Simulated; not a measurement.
# Y2Cl2Mo2O8, LDA: a self-consistent calculation at fixed positions

Program: an electronic-structure code (development build), plane waves with its own PAW datasets. The cell matches entry 4304780 of the Crystallography Open Database, at 0.982 times its volume per atom.

## Input

Lengths are in Å, energies in eV and positions fractional. Keys for the starting density, mixing and convergence are left out.

```yaml
crystal:
  lattice:
    - [5.065115, 3.582144, 0.0]
    - [5.065115, -3.582144, 0.0]
    - [1.995487, 0.0, -6.474352]
  atoms:
    - { symbol: "Y", position: [0.22105, 0.22105, 0.88962] }
    - { symbol: "Y", position: [0.77895, 0.77895, 0.11038] }
    - { symbol: Cl, position: [0.00979, 0.00979, 0.23778] }
    - { symbol: Cl, position: [0.99021, 0.99021, 0.76222] }
    - { symbol: Mo, position: [0.36315, 0.36315, 0.2692] }
    - { symbol: Mo, position: [0.63685, 0.63685, 0.7308] }
    - { symbol: O, position: [0.2958, 0.2958, 0.5338] }
    - { symbol: O, position: [0.7042, 0.7042, 0.4662] }
    - { symbol: O, position: [0.4583, 0.4583, 0.797] }
    - { symbol: O, position: [0.5417, 0.5417, 0.203] }
    - { symbol: O, position: [0.50958, 0.88778, 0.8468] }
    - { symbol: O, position: [0.11222, 0.49042, 0.1532] }
    - { symbol: O, position: [0.49042, 0.11222, 0.1532] }
    - { symbol: O, position: [0.88778, 0.50958, 0.8468] }
kpoints:
  mp_grid: { grid: [3, 3, 3], shift: [0.0, 0.0, 0.0] }
magnetization:
  spin_polarized: false
scf:
  occupations: { method: fermi_dirac, width: 0.036 }
  lower_state_search: "off"
hamiltonian:
  pseudopotentials: { kind: paw }
  xc: lda
basis:
  ecutwfc: 420
```

## Result

- Free energy: -23722.0284 eV per cell, -1694.4306 eV per atom (its zero depends on the PAW datasets)
- Energy extrapolated to zero smearing: -23722.0284 eV per cell
- Valence electrons: 112
- k-points at the start of the run: 10
- Spin: not polarised

Electrons near each atom are the smooth valence density's integral over a sphere (radii in Å: Y 1.40, Cl 1.28, Mo 1.40, O 0.95). The spheres may overlap, only waves up to 11 Å⁻¹ are summed, and the values aren't ionic charges.

| Atom | Electrons |
|---|---|
| Y 1 | 8.90 |
| Y 2 | 8.90 |
| Cl 3 | 6.22 |
| Cl 4 | 6.22 |
| Mo 5 | 14.67 |
| Mo 6 | 14.67 |
| O 7 | 5.76 |
| O 8 | 5.76 |
| O 9 | 5.76 |
| O 10 | 5.76 |
| O 11 | 5.76 |
| O 12 | 5.76 |
| O 13 | 5.76 |
| O 14 | 5.76 |

Long-wave Fourier components of the smooth valence density, as its integral over the cell times exp(-iG·r), in electrons:

| h k l | d, Å | Re | Im |
|---|---|---|---|
| 0 0 1 | 6.474 | 16.9 | 0.00 |
| 0 1 0 | 5.759 | -16.6 | 0.00 |
| 1 0 0 | 5.759 | -16.6 | 0.00 |
| 1 1 0 | 4.840 | -23.6 | 0.00 |
| 0 1 1 | 4.735 | -5.03 | 0.00 |
| 1 0 1 | 4.735 | -5.03 | 0.00 |
| 1 1 1 | 4.577 | 18.5 | 0.00 |
| 0 1 -1 | 3.971 | 10.3 | 0.00 |
| 1 0 -1 | 3.971 | 10.3 | 0.00 |
| 1 -1 0 | 3.582 | 44.1 | 0.00 |
| 1 1 -1 | 3.423 | -28.0 | 0.00 |
| 0 0 2 | 3.237 | -26.9 | 0.00 |
| 1 1 2 | 3.154 | -5.54 | 0.00 |
| 1 -1 1 | 3.134 | -6.70 | 0.00 |

This state isn't known to be the ground state.
